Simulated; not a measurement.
# NiSbHo, a composed functional: a self-consistent calculation at fixed positions

Program: an electronic-structure code (development build), plane waves with its own PAW datasets. The cell matches entry 1537832 of the Crystallography Open Database, at 1.045 times its volume per atom.

## Input

Lengths are in Å, energies in eV and positions fractional. Keys for the starting density, mixing and convergence are left out.

```yaml
crystal:
  lattice:
    - [0.0, 3.19166753, 3.19166753]
    - [3.19166753, 0.0, 3.19166753]
    - [3.19166753, 3.19166753, 0.0]
  atoms:
    - { symbol: Ni, position: [0.25, 0.25, 0.25], spin: 2.0 }
    - { symbol: Sb, position: [0.0, 0.0, 0.0], spin: 0.0 }
    - { symbol: Ho, position: [0.5, 0.5, 0.5], spin: 4.0 }
kpoints:
  mp_grid: { grid: [3, 3, 3], shift: [0, 0, 0] }
magnetization:
  spin_polarized: true
scf:
  occupations: { method: gaussian, width: 0.1387 }
hamiltonian:
  pseudopotentials: { kind: paw }
  xc:
    exchange: pbe
    correlation: pbe
    exx: { coeff: 0.174, omega: 0.224 }
basis:
  ecutwfc: 420
```

## Result

The hybrid ran on the mesh above. Its free energy and density were then corrected to a 5×5×5 mesh, by adding the change that a PBE run showed between the two meshes.

- Free energy: -23648.1396 eV per cell, -7882.7132 eV per atom (its zero depends on the PAW datasets)
- Valence electrons: 54
- Spin: collinear
- Total spin moment of the cell: about 4.1 μB

Electrons near each atom are the smooth valence density's integral over a sphere (radii in Å: Ni 1.38, Sb 1.40, Ho 1.40). The spheres may overlap, only waves up to 11 Å⁻¹ are summed, and the values aren't ionic charges. The spin moments are the program's own, from other spheres that don't overlap.

| Atom | Electrons | Spin moment, μB |
|---|---|---|
| Ni 1 | 17.78 | -0.03 |
| Sb 2 | 13.24 | -0.02 |
| Ho 3 | 18.83 | 4.01 |

Long-wave Fourier components of the smooth valence density, as its integral over the cell times exp(-iG·r), in electrons:

| h k l | d, Å | Re | Im |
|---|---|---|---|
| 0 0 1 | 3.685 | -4.81 | -15.0 |
| 0 1 0 | 3.685 | -4.81 | -15.0 |
| 1 0 0 | 3.685 | -4.81 | -15.0 |
| 1 1 1 | 3.685 | -4.81 | 15.0 |
| 0 1 1 | 3.192 | 9.19 | 0.00 |
| 1 0 1 | 3.192 | 9.19 | 0.00 |
| 1 1 0 | 3.192 | 9.19 | 0.00 |
| 1 2 1 | 2.257 | 28.8 | 0.00 |
| 2 1 1 | 2.257 | 28.8 | 0.00 |
| 0 1 -1 | 2.257 | 28.8 | 0.00 |
| 1 0 -1 | 2.257 | 28.8 | 0.00 |
| 1 1 2 | 2.257 | 28.8 | 0.00 |
| 1 -1 0 | 2.257 | 28.8 | 0.00 |
| 0 1 2 | 1.925 | -3.28 | 10.1 |

This state isn't known to be the ground state. An open f shell has many self-consistent states, and a run often ends in a higher one.
